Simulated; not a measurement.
# La2Au2Ge2, r2SCAN: a self-consistent calculation at fixed positions

Program: an electronic-structure code (development build), plane waves with its own PAW datasets. The cell is a known structure type with other elements put in, at an estimated volume. It was generated, and needn't be a real material.

## Input

Lengths are in Å, energies in eV and positions fractional. Keys for the starting density, mixing and convergence are left out.

```yaml
crystal:
  lattice:
    - [4.599039, 0.0, 0.0]
    - [-2.29952, 3.982887, 0.0]
    - [0.0, 0.0, 7.558058]
  atoms:
    - { symbol: La, position: [0.0, 0.0, 0.9628] }
    - { symbol: La, position: [0.0, 0.0, 0.4628] }
    - { symbol: Au, position: [0.3333, 0.6667, 0.25] }
    - { symbol: Au, position: [0.6666, 0.3333, 0.75] }
    - { symbol: Ge, position: [0.3333, 0.6667, 0.6705] }
    - { symbol: Ge, position: [0.6666, 0.3333, 0.1705] }
kpoints:
  mp_grid: { grid: [5, 5, 3], shift: [0.0, 0.0, 0.0] }
magnetization:
  spin_polarized: false
scf:
  occupations: { method: methfessel_paxton, width: 0.1945 }
  lower_state_search: "off"
hamiltonian:
  pseudopotentials: { kind: paw }
  xc: r2scan
basis:
  ecutwfc: 500
```

## Result

- Free energy: -47467.7512 eV per cell, -7911.2919 eV per atom (its zero depends on the PAW datasets)
- Energy extrapolated to zero smearing: -47467.7532 eV per cell
- Valence electrons: 88
- k-points at the start of the run: 24
- Spin: not polarised

Electrons near each atom are the smooth valence density's integral over a sphere (radii in Å: La 1.40, Au 1.40, Ge 1.40). The spheres may overlap, only waves up to 11 Å⁻¹ are summed, and the values aren't ionic charges.

| Atom | Electrons |
|---|---|
| La 1 | 8.21 |
| La 2 | 8.21 |
| Au 3 | 17.96 |
| Au 4 | 17.96 |
| Ge 5 | 12.95 |
| Ge 6 | 12.95 |

Long-wave Fourier components of the smooth valence density, as its integral over the cell times exp(-iG·r), in electrons:

| h k l | d, Å | Re | Im |
|---|---|---|---|
| 0 1 0 | 3.983 | -13.8 | 0.00 |
| 1 0 0 | 3.983 | -13.8 | -0.01 |
| 1 -1 0 | 3.983 | -13.8 | -0.01 |
| 0 0 2 | 3.779 | -29.6 | -13.4 |
| 0 1 1 | 3.524 | 6.99 | -8.84 |
| 0 1 -1 | 3.524 | -6.99 | -8.84 |
| 1 0 1 | 3.524 | -6.99 | 8.83 |
| 1 0 -1 | 3.524 | 6.99 | 8.84 |
| 1 -1 1 | 3.524 | 6.99 | -8.83 |
| 1 -1 -1 | 3.524 | -6.99 | -8.84 |
| 0 1 2 | 2.741 | 21.7 | 10.8 |
| 0 1 -2 | 2.741 | 21.7 | -10.8 |
| 1 0 2 | 2.741 | 21.7 | 10.8 |
| 1 0 -2 | 2.741 | 21.7 | -10.8 |

This state isn't known to be the ground state.
